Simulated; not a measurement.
# Dy2HoH, PBE: a self-consistent calculation at fixed positions

Program: an electronic-structure code (development build), plane waves with its own PAW datasets. The cell is a known structure type with other elements put in, at an estimated volume. It was generated, and needn't be a real material.

## Input

Lengths are in Å, energies in eV and positions fractional. Keys for the starting density, mixing and convergence are left out.

```yaml
crystal:
  lattice:
    - [1.85512467, 3.21316923, 0.0]
    - [-1.85512467, 3.21316923, 0.0]
    - [-1.85512467, 1.07105311, 6.98646042]
  atoms:
    - { symbol: Dy, position: [0.23239, 0.53522, 0.69717], spin: 5.0 }
    - { symbol: Dy, position: [0.76761, 0.46478, 0.30283], spin: 5.0 }
    - { symbol: Ho, position: [0.5, 0.0, 0.5], spin: 4.0 }
    - { symbol: H, position: [0.0, 0.0, 0.0] }
kpoints:
  mp_grid: { grid: [6, 6, 3], shift: [0.0, 0.5, 0.0] }
magnetization:
  spin_polarized: true
scf:
  occupations: { method: fermi_dirac }
hamiltonian:
  pseudopotentials: { kind: paw }
  xc: pbe
basis:
  ecutwfc: 420
```

## Result

- Free energy: -32540.7995 eV per cell, -8135.1999 eV per atom (its zero depends on the PAW datasets)
- Energy extrapolated to zero smearing: -32540.6244 eV per cell
- Valence electrons: 62
- k-points at the start of the run: 54 (the crystal's symmetry wasn't imposed)
- Spin: collinear
- Total spin moment of the cell: about 12.6 μB

Electrons near each atom are the smooth valence density's integral over a sphere (radii in Å: Dy 1.40, Ho 1.40, H 0.66). The spheres may overlap, only waves up to 11 Å⁻¹ are summed, and the values aren't ionic charges. The spin moments are the program's own, from other spheres that don't overlap.

| Atom | Electrons | Spin moment, μB |
|---|---|---|
| Dy 1 | 18.29 | 4.53 |
| Dy 2 | 18.29 | 4.53 |
| Ho 3 | 20.02 | 3.29 |
| H 4 | 0.53 | 0.00 |

Long-wave Fourier components of the smooth valence density, as its integral over the cell times exp(-iG·r), in electrons:

| h k l | d, Å | Re | Im |
|---|---|---|---|
| 0 0 1 | 6.987 | -30.0 | 0.00 |
| 0 0 2 | 3.493 | -5.95 | 0.00 |
| 0 1 1 | 3.176 | -10.4 | 0.00 |
| 1 0 0 | 3.176 | -10.4 | 0.00 |
| 1 1 0 | 3.176 | -10.4 | 0.00 |
| 0 1 0 | 3.072 | -10.4 | 0.00 |
| 1 0 -1 | 3.072 | -10.4 | -0.01 |
| 1 1 1 | 3.072 | -10.4 | -0.01 |
| 1 1 -1 | 2.739 | 34.4 | 0.00 |
| 0 1 2 | 2.739 | 34.4 | 0.00 |
| 1 0 1 | 2.739 | 34.4 | 0.00 |
| 0 1 -1 | 2.550 | 0.39 | 0.00 |
| 1 0 -2 | 2.550 | 0.40 | 0.00 |
| 1 1 2 | 2.550 | 0.40 | 0.00 |

This state isn't known to be the ground state. An open f shell has many self-consistent states, and a run often ends in a higher one.
